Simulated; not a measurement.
# B2Ir3Er, PBEsol: a self-consistent calculation at fixed positions

Program: an electronic-structure code (development build), plane waves with its own PAW datasets. The cell is strained, with displaced atoms. It was generated, and needn't be a real material.

## Input

Lengths are in Å, energies in eV and positions fractional. Keys for the starting density, mixing and convergence are left out.

```yaml
crystal:
  lattice:
    - [5.442597, -0.107435, -0.118534]
    - [2.814443, -4.851109, 0.000134]
    - [0.133284, 0.037981, -2.910639]
  atoms:
    - { symbol: B, position: [0.359111, 0.331753, 0.990155] }
    - { symbol: B, position: [0.670151, 0.65371, 0.997533] }
    - { symbol: Ir, position: [0.514543, 0.473901, 0.549642] }
    - { symbol: Ir, position: [0.966888, 0.490746, 0.486663] }
    - { symbol: Ir, position: [0.54478, 0.963342, 0.443139] }
    - { symbol: Er, position: [0.988007, 0.000252, 0.062684] }
kpoints:
  mp_grid: { grid: [4, 4, 6], shift: [0.0, 0.5, 0.5] }
magnetization:
  spin_polarized: false
scf:
  occupations: { method: fermi_dirac }
  lower_state_search: "off"
hamiltonian:
  pseudopotentials: { kind: paw }
  xc: pbesol
basis:
  ecutwfc: 420
```

## Result

- Free energy: -47676.5220 eV per cell, -7946.0870 eV per atom (its zero depends on the PAW datasets)
- Energy extrapolated to zero smearing: -47676.2361 eV per cell
- Valence electrons: 79
- k-points at the start of the run: 48
- Spin: not polarised

Electrons near each atom are the smooth valence density's integral over a sphere (radii in Å: B 1.15, Ir 1.40, Er 1.40). The spheres may overlap, only waves up to 11 Å⁻¹ are summed, and the values aren't ionic charges.

| Atom | Electrons |
|---|---|
| B 1 | 3.39 |
| B 2 | 3.89 |
| Ir 3 | 16.70 |
| Ir 4 | 16.66 |
| Ir 5 | 16.55 |
| Er 6 | 20.27 |

Long-wave Fourier components of the smooth valence density, as its integral over the cell times exp(-iG·r), in electrons:

| h k l | d, Å | Re | Im |
|---|---|---|---|
| 1 1 0 | 4.808 | 3.28 | -0.48 |
| 0 1 0 | 4.793 | 2.19 | -0.03 |
| 1 0 0 | 4.643 | 2.53 | 9.37 |
| 0 0 1 | 2.906 | -12.0 | -6.60 |
| 1 2 0 | 2.804 | 6.77 | 0.01 |
| 2 1 0 | 2.714 | 7.07 | -5.22 |
| 1 -1 0 | 2.706 | 7.68 | 1.53 |
| 1 0 1 | 2.547 | 19.1 | -9.03 |
| 1 1 1 | 2.540 | 18.9 | 3.26 |
| 0 1 -1 | 2.516 | 18.0 | 9.57 |
| 0 1 1 | 2.456 | 19.7 | -9.40 |
| 1 1 -1 | 2.437 | 18.0 | 0.96 |
| 2 2 0 | 2.404 | 32.6 | 6.28 |
| 0 2 0 | 2.397 | 33.0 | 6.58 |

This state isn't known to be the ground state.
